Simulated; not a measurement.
# Cu2F4NaIO3, a composed functional: a self-consistent calculation at fixed positions

Program: an electronic-structure code (development build), plane waves with its own PAW datasets. The cell is a stack of two films. It was generated, and needn't be a real material.

## Input

Lengths are in Å, energies in eV and positions fractional. Keys for the starting density, mixing and convergence are left out.

```yaml
crystal:
  lattice:
    - [3.686921, -0.027286, -0.008349]
    - [-0.032851, 4.459899, 0.031099]
    - [-0.021167, 0.065493, 9.431909]
  atoms:
    - { symbol: Cu, position: [0.60088, 0.477386, 0.046333] }
    - { symbol: Cu, position: [0.192751, 0.977095, 0.275834] }
    - { symbol: F, position: [0.626132, 0.770333, 0.178316] }
    - { symbol: F, position: [0.175723, 0.279972, 0.138269] }
    - { symbol: F, position: [0.750741, 0.184531, 0.367233] }
    - { symbol: F, position: [0.196575, 0.680915, 0.407408] }
    - { symbol: Na, position: [0.177465, 0.833488, 0.829752] }
    - { symbol: I, position: [0.665993, 0.386786, 0.581536] }
    - { symbol: O, position: [0.670755, 0.836285, 0.827054] }
    - { symbol: O, position: [0.177428, 0.334073, 0.82678] }
    - { symbol: O, position: [0.169783, 0.885441, 0.586104] }
kpoints:
  mp_grid: { grid: [5, 4, 2], shift: [0.0, 0.0, 0.0] }
magnetization:
  spin_polarized: false
scf:
  occupations: { method: fermi_dirac, width: 0.0226 }
  lower_state_search: "off"
hamiltonian:
  pseudopotentials: { kind: paw }
  xc:
    exchange: { pbe: { weight: 1.0, kappa: 1.094, mu: 0.1476 } }
    correlation: lyp
basis:
  ecutwfc: 420
```

## Result

- Free energy: -26998.8036 eV per cell, -2454.4367 eV per atom (its zero depends on the PAW datasets)
- Energy extrapolated to zero smearing: -26998.7906 eV per cell
- Valence electrons: 110
- k-points at the start of the run: 22
- Spin: not polarised

Electrons near each atom are the smooth valence density's integral over a sphere (radii in Å: Cu 1.40, F 0.96, Na 1.40, I 1.40, O 0.95). The spheres may overlap, only waves up to 11 Å⁻¹ are summed, and the values aren't ionic charges.

| Atom | Electrons |
|---|---|
| Cu 1 | 18.42 |
| Cu 2 | 18.90 |
| F 3 | 6.69 |
| F 4 | 6.69 |
| F 5 | 6.63 |
| F 6 | 6.63 |
| Na 7 | 9.48 |
| I 8 | 14.59 |
| O 9 | 5.39 |
| O 10 | 5.28 |
| O 11 | 5.23 |

Long-wave Fourier components of the smooth valence density, as its integral over the cell times exp(-iG·r), in electrons:

| h k l | d, Å | Re | Im |
|---|---|---|---|
| 0 0 1 | 9.431 | 2.47 | -14.8 |
| 0 0 2 | 4.716 | -6.04 | -3.51 |
| 0 1 0 | 4.459 | -2.39 | 1.72 |
| 0 1 1 | 4.053 | -13.1 | -7.97 |
| 0 1 -1 | 4.010 | -8.98 | 13.0 |
| 1 0 0 | 3.687 | -7.11 | -6.88 |
| 1 0 -1 | 3.439 | -2.74 | 2.36 |
| 1 0 1 | 3.429 | -17.3 | 2.11 |
| 0 1 2 | 3.263 | -43.0 | 10.9 |
| 0 1 -2 | 3.218 | -21.3 | -29.3 |
| 0 0 3 | 3.144 | -4.35 | 4.58 |
| 1 0 -2 | 2.910 | -30.2 | 6.67 |
| 1 0 2 | 2.898 | 0.57 | 36.1 |
| 1 -1 0 | 2.862 | 8.86 | -25.2 |

This state isn't known to be the ground state.
